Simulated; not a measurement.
# As2Li2Be2F, a composed functional: a self-consistent calculation at fixed positions

Program: an electronic-structure code (development build), plane waves with its own PAW datasets. The cell is a crystal's, with a point defect. It was generated, and needn't be a real material.

## Input

Lengths are in Å, energies in eV and positions fractional. Keys for the starting density, mixing and convergence are left out.

```yaml
crystal:
  lattice:
    - [3.840538, 0.007222, 0.010871]
    - [0.007222, 3.89344, -0.00272]
    - [0.018033, -0.004513, 6.502777]
  atoms:
    - { symbol: As, position: [0.001283, 0.449316, 0.737631] }
    - { symbol: As, position: [0.499115, 0.019496, 0.229989] }
    - { symbol: Li, position: [0.043427, 0.459181, 0.346895] }
    - { symbol: Li, position: [0.496477, 0.012928, 0.66953] }
    - { symbol: Be, position: [0.05534, 0.011195, 0.985157] }
    - { symbol: Be, position: [0.418713, 0.490053, 0.000244] }
    - { symbol: F, position: [0.051763, 0.96906, 0.439563] }
kpoints:
  mp_grid: { grid: [3, 3, 2], shift: [0, 0, 0] }
magnetization:
  spin_polarized: false
scf:
  occupations: { method: fermi_dirac, width: 0.026 }
hamiltonian:
  pseudopotentials: { kind: paw }
  xc: { preset: r2scan0, exx: 0.257 }
basis:
  ecutwfc: 500
```

## Result

The hybrid ran on the mesh above. Its free energy and density were then corrected to a 5×5×3 mesh, by adding the change that an r2SCAN run showed between the two meshes.

- Free energy: -11134.7799 eV per cell, -1590.6828 eV per atom (its zero depends on the PAW datasets)
- Valence electrons: 47
- k-points at the start of the run: 10
- Spin: not polarised

Electrons near each atom are the smooth valence density's integral over a sphere (radii in Å: As 1.40, Li 1.40, Be 1.31, F 0.96). The spheres may overlap, only waves up to 11 Å⁻¹ are summed, and the values aren't ionic charges.

| Atom | Electrons |
|---|---|
| As 1 | 14.10 |
| As 2 | 14.08 |
| Li 3 | 3.00 |
| Li 4 | 2.68 |
| Be 5 | 1.79 |
| Be 6 | 1.72 |
| F 7 | 6.78 |

Long-wave Fourier components of the smooth valence density, as its integral over the cell times exp(-iG·r), in electrons:

| h k l | d, Å | Re | Im |
|---|---|---|---|
| 0 0 1 | 6.503 | -5.24 | -2.07 |
| 0 1 0 | 3.893 | 6.52 | -4.78 |
| 1 0 0 | 3.841 | 5.83 | -3.50 |
| 0 1 -1 | 3.342 | -5.18 | 18.9 |
| 0 1 1 | 3.338 | -0.73 | -20.3 |
| 1 0 1 | 3.315 | -8.38 | 17.6 |
| 1 0 -1 | 3.299 | -6.35 | -14.7 |
| 0 0 2 | 3.251 | -17.0 | -0.02 |
| 1 1 0 | 2.739 | -16.0 | -2.26 |
| 1 -1 0 | 2.729 | -16.2 | -0.01 |
| 1 1 1 | 2.527 | 0.59 | -0.69 |
| 1 1 -1 | 2.522 | -6.30 | 2.42 |
| 1 -1 1 | 2.521 | -6.34 | 0.05 |
| 1 -1 -1 | 2.512 | 1.64 | 3.07 |

This state isn't known to be the ground state.
